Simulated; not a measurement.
# F6Ti2Co2AlGd2, r2SCAN: a self-consistent calculation at fixed positions

Program: an electronic-structure code (development build), plane waves with its own PAW datasets. The cell is a stack of two films. It was generated, and needn't be a real material.

## Input

Lengths are in Å, energies in eV and positions fractional. Keys for the starting density, mixing and convergence are left out.

```yaml
crystal:
  lattice:
    - [5.340626, 0.000404, -0.006075]
    - [-2.65731, -4.676073, 0.00362]
    - [-0.010306, -0.001157, 9.110317]
  atoms:
    - { symbol: F, position: [0.384403, 0.308276, 0.487116] }
    - { symbol: F, position: [0.935827, 0.125428, 0.280147] }
    - { symbol: F, position: [0.465819, 0.125349, 0.178702] }
    - { symbol: F, position: [0.912325, 0.658018, 0.210862] }
    - { symbol: F, position: [0.314681, 0.743966, 0.457197] }
    - { symbol: F, position: [0.169452, 0.482842, 0.989022] }
    - { symbol: Ti, position: [0.798107, 0.273828, 0.100204] }
    - { symbol: Ti, position: [0.115515, 0.928178, 0.326217] }
    - { symbol: Co, position: [0.123754, 0.98711, 0.893845] }
    - { symbol: Co, position: [0.602888, 0.488479, 0.880182] }
    - { symbol: Al, position: [0.415541, 0.122127, 0.670597] }
    - { symbol: Gd, position: [0.804852, 0.858354, 0.622634] }
    - { symbol: Gd, position: [0.131094, 0.534528, 0.765186] }
kpoints:
  mp_grid: { grid: [4, 4, 2], shift: [0.0, 0.5, 0.0] }
magnetization:
  spin_polarized: false
scf:
  occupations: { method: fermi_dirac, width: 0.0473 }
  lower_state_search: standard
hamiltonian:
  pseudopotentials: { kind: paw }
  xc: r2scan
basis:
  ecutwfc: 500
```

## Result

- Free energy: -39349.6865 eV per cell, -3026.8990 eV per atom (its zero depends on the PAW datasets)
- Energy extrapolated to zero smearing: -39349.6230 eV per cell
- Valence electrons: 139
- k-points at the start of the run: 16
- Spin: not polarised

Electrons near each atom are the smooth valence density's integral over a sphere (radii in Å: F 0.96, Ti 1.40, Co 1.39, Al 1.40, Gd 1.40). The spheres may overlap, only waves up to 11 Å⁻¹ are summed, and the values aren't ionic charges.

| Atom | Electrons |
|---|---|
| F 1 | 6.71 |
| F 2 | 6.80 |
| F 3 | 6.85 |
| F 4 | 6.86 |
| F 5 | 6.69 |
| F 6 | 6.79 |
| Ti 7 | 11.56 |
| Ti 8 | 12.04 |
| Co 9 | 16.43 |
| Co 10 | 16.46 |
| Al 11 | 2.31 |
| Gd 12 | 15.94 |
| Gd 13 | 16.07 |

Long-wave Fourier components of the smooth valence density, as its integral over the cell times exp(-iG·r), in electrons:

| h k l | d, Å | Re | Im |
|---|---|---|---|
| 0 0 1 | 9.110 | 13.9 | 14.3 |
| 0 1 0 | 4.676 | -0.03 | 3.95 |
| 1 0 0 | 4.643 | 22.1 | -7.63 |
| 1 -1 0 | 4.632 | 12.8 | -17.4 |
| 0 0 2 | 4.555 | -9.54 | 15.4 |
| 0 1 1 | 4.160 | -27.9 | -34.5 |
| 0 1 -1 | 4.160 | -2.10 | 2.26 |
| 1 0 -1 | 4.140 | 0.04 | 4.37 |
| 1 0 1 | 4.134 | 8.81 | 0.74 |
| 1 -1 -1 | 4.133 | -0.15 | -26.1 |
| 1 -1 1 | 4.126 | -14.7 | 3.24 |
| 0 1 2 | 3.263 | -6.11 | -9.39 |
| 0 1 -2 | 3.262 | 0.68 | -0.11 |
| 1 0 -2 | 3.255 | -44.8 | -6.67 |

This state isn't known to be the ground state.
